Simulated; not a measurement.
# SnCoSe4Cu2, PBE +U with spin-orbit coupling: a self-consistent calculation at fixed positions

Program: an electronic-structure code (development build), plane waves with its own PAW datasets. The cell is a known structure type with other elements put in, then strained and with its atoms displaced. It was generated, and needn't be a real material.

## Input

Lengths are in Å, energies in eV and positions fractional. Keys for the starting density, mixing and convergence are left out.

```yaml
crystal:
  lattice:
    - [-0.026363, 5.564591, 0.05976]
    - [5.629933, -0.026363, 0.01107]
    - [2.790717, 2.709366, -5.614225]
  atoms:
    - { symbol: Sn, position: [0.515905, 0.496581, 0.982078] }
    - { symbol: Co, position: [0.997081, 0.99789, 0.999366], spin: 3, spin_axis: [0.4086, 0.39669, -0.822] }
    - { symbol: Se, position: [0.320501, 0.349891, 0.757696] }
    - { symbol: Se, position: [0.613572, 0.088546, 0.278905] }
    - { symbol: Se, position: [0.876324, 0.872106, 0.776238] }
    - { symbol: Se, position: [0.087766, 0.648817, 0.267114] }
    - { symbol: Cu, position: [0.764528, 0.257595, 0.495023], spin: 1, spin_axis: [0.4086, 0.39669, -0.822] }
    - { symbol: Cu, position: [0.228023, 0.750672, 0.498908], spin: 1, spin_axis: [0.4086, 0.39669, -0.822] }
kpoints:
  mp_grid: { grid: [4, 4, 3], shift: [0.0, 0.5, 0.0] }
magnetization:
  noncollinear: true
  spin_orbit: true
scf:
  occupations: { method: fermi_dirac }
hamiltonian:
  pseudopotentials: { kind: paw_fr }
  xc: pbe
  hubbard:
    sites:
      - { species: Co, l: d, u_eff: 4.02 }
      - { species: Cu, l: d, u_eff: 3.86 }
    projectors: all-electron-ortho-atomic
basis:
  ecutwfc: 420
```

## Result

- Free energy: -46279.5385 eV per cell, -5784.9423 eV per atom (its zero depends on the PAW datasets)
- Energy extrapolated to zero smearing: -46279.5252 eV per cell
- Valence electrons: 133
- k-points at the start of the run: 48
- Spin: spinor wavefunctions
- Total spin moment of the cell: about (2.6, 1.2, 0.6) μB

Electrons near each atom are the smooth valence density's integral over a sphere (radii in Å: Sn 1.40, Co 1.39, Se 1.40, Cu 1.40). The spheres may overlap, only waves up to 11 Å⁻¹ are summed, and the values aren't ionic charges. The spin moments are the program's own, under a smooth weight round each atom that overlaps its neighbours', so an atom can show some of a neighbour's spin and they needn't add up to the total.

| Atom | Electrons | Spin moment (x, y, z), μB |
|---|---|---|
| Sn 1 | 12.25 | 0.02, 0.01, 0.01 |
| Co 2 | 16.76 | 1.94, 0.91, 0.46 |
| Se 3 | 15.22 | 0.07, 0.03, 0.02 |
| Se 4 | 15.12 | 0.05, 0.03, 0.01 |
| Se 5 | 15.30 | 0.06, 0.03, 0.01 |
| Se 6 | 15.22 | 0.07, 0.03, 0.02 |
| Cu 7 | 18.52 | 0.04, 0.02, 0.01 |
| Cu 8 | 18.73 | 0.04, 0.02, 0.01 |

Eigenvalues of the Hubbard occupation matrices (spin and orbital together):

- Co 2 3d: 0.19 0.23 0.26 0.96 0.98 0.98 0.98 0.99 0.99 0.99
- Cu 7 3d: 0.98 0.98 0.98 0.99 0.99 0.99 0.99 0.99 0.99 0.99
- Cu 8 3d: 0.97 0.98 0.98 0.98 0.98 0.99 0.99 0.99 0.99 0.99

Long-wave Fourier components of the smooth valence density, as its integral over the cell times exp(-iG·r), in electrons:

| h k l | d, Å | Re | Im |
|---|---|---|---|
| 0 0 1 | 5.649 | -9.15 | 0.73 |
| 0 1 0 | 5.047 | 8.15 | 2.55 |
| 1 0 0 | 5.034 | 13.1 | 0.46 |
| 0 1 1 | 5.031 | 9.51 | -2.00 |
| 1 0 1 | 4.949 | 6.95 | 2.50 |
| 1 -1 0 | 3.976 | -7.62 | -3.49 |
| 1 1 1 | 3.938 | -7.08 | -2.06 |
| 1 -1 -1 | 3.271 | 61.5 | -45.2 |
| 1 1 0 | 3.258 | 41.6 | 43.6 |
| 1 -1 1 | 3.233 | 52.8 | 46.3 |
| 1 1 2 | 3.204 | 49.9 | -41.0 |
| 1 0 -1 | 3.150 | -1.32 | 0.12 |
| 0 1 -1 | 3.136 | 1.23 | 3.46 |
| 0 1 2 | 3.124 | 0.01 | 0.17 |

This state isn't known to be the ground state.
